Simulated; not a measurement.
# Tl2Ba3ClIO5, r2SCAN: a self-consistent calculation at fixed positions

Program: an electronic-structure code (development build), plane waves with its own PAW datasets. The cell is a crystal's, with a point defect. It was generated, and needn't be a real material.

## Input

Lengths are in Å, energies in eV and positions fractional. Keys for the starting density, mixing and convergence are left out.

```yaml
crystal:
  lattice:
    - [-0.041942, 4.560825, 0.093329]
    - [4.516806, -0.041942, 0.05818]
    - [2.067791, 1.987311, -13.610323]
  atoms:
    - { symbol: Tl, position: [0.638428, 0.606912, 0.824925] }
    - { symbol: Tl, position: [0.423663, 0.398937, 0.154783] }
    - { symbol: Ba, position: [0.976539, 0.975899, 0.999468] }
    - { symbol: Ba, position: [0.192139, 0.208167, 0.667905] }
    - { symbol: Ba, position: [0.87071, 0.842416, 0.322152] }
    - { symbol: Cl, position: [0.705658, 0.724031, 0.575516] }
    - { symbol: I, position: [0.266544, 0.272156, 0.418631] }
    - { symbol: O, position: [0.514473, 0.455433, 0.020903] }
    - { symbol: O, position: [0.587473, 0.069913, 0.81527] }
    - { symbol: O, position: [0.096586, 0.586297, 0.832673] }
    - { symbol: O, position: [0.413828, 0.893628, 0.187374] }
    - { symbol: O, position: [0.887151, 0.404203, 0.181822] }
kpoints:
  mp_grid: { grid: [4, 4, 2], shift: [0.0, 0.0, 0.0] }
magnetization:
  spin_polarized: false
scf:
  occupations: { method: fermi_dirac }
  lower_state_search: "off"
hamiltonian:
  pseudopotentials: { kind: paw }
  xc: r2scan
basis:
  ecutwfc: 500
```

## Result

- Free energy: -52272.1493 eV per cell, -4356.0124 eV per atom (its zero depends on the PAW datasets)
- Energy extrapolated to zero smearing: -52272.1378 eV per cell
- Valence electrons: 110
- k-points at the start of the run: 20
- Spin: not polarised

Electrons near each atom are the smooth valence density's integral over a sphere (radii in Å: Tl 1.40, Ba 1.40, Cl 1.28, I 1.40, O 0.95). The spheres may overlap, only waves up to 11 Å⁻¹ are summed, and the values aren't ionic charges.

| Atom | Electrons |
|---|---|
| Tl 1 | 11.28 |
| Tl 2 | 11.63 |
| Ba 3 | 7.24 |
| Ba 4 | 7.28 |
| Ba 5 | 7.33 |
| Cl 6 | 6.21 |
| I 7 | 15.22 |
| O 8 | 5.71 |
| O 9 | 5.56 |
| O 10 | 5.55 |
| O 11 | 5.54 |
| O 12 | 5.55 |

Long-wave Fourier components of the smooth valence density, as its integral over the cell times exp(-iG·r), in electrons:

| h k l | d, Å | Re | Im |
|---|---|---|---|
| 0 0 1 | 13.674 | 8.97 | -5.58 |
| 0 0 2 | 6.837 | -9.41 | 5.36 |
| 0 0 3 | 4.558 | -18.4 | -10.9 |
| 1 0 0 | 4.525 | -11.5 | -4.67 |
| 0 1 0 | 4.473 | -12.4 | -8.26 |
| 1 0 1 | 4.466 | -16.5 | 10.5 |
| 0 1 1 | 4.436 | -16.9 | 6.74 |
| 1 0 -1 | 4.144 | 2.28 | 8.95 |
| 0 1 -1 | 4.088 | 2.02 | 6.44 |
| 1 0 2 | 4.012 | 2.55 | 0.37 |
| 0 1 2 | 4.005 | -1.56 | -3.37 |
| 1 0 -2 | 3.574 | 2.46 | -10.7 |
| 0 1 -2 | 3.527 | 4.03 | -7.97 |
| 0 1 3 | 3.439 | -2.18 | 2.07 |

This state isn't known to be the ground state.
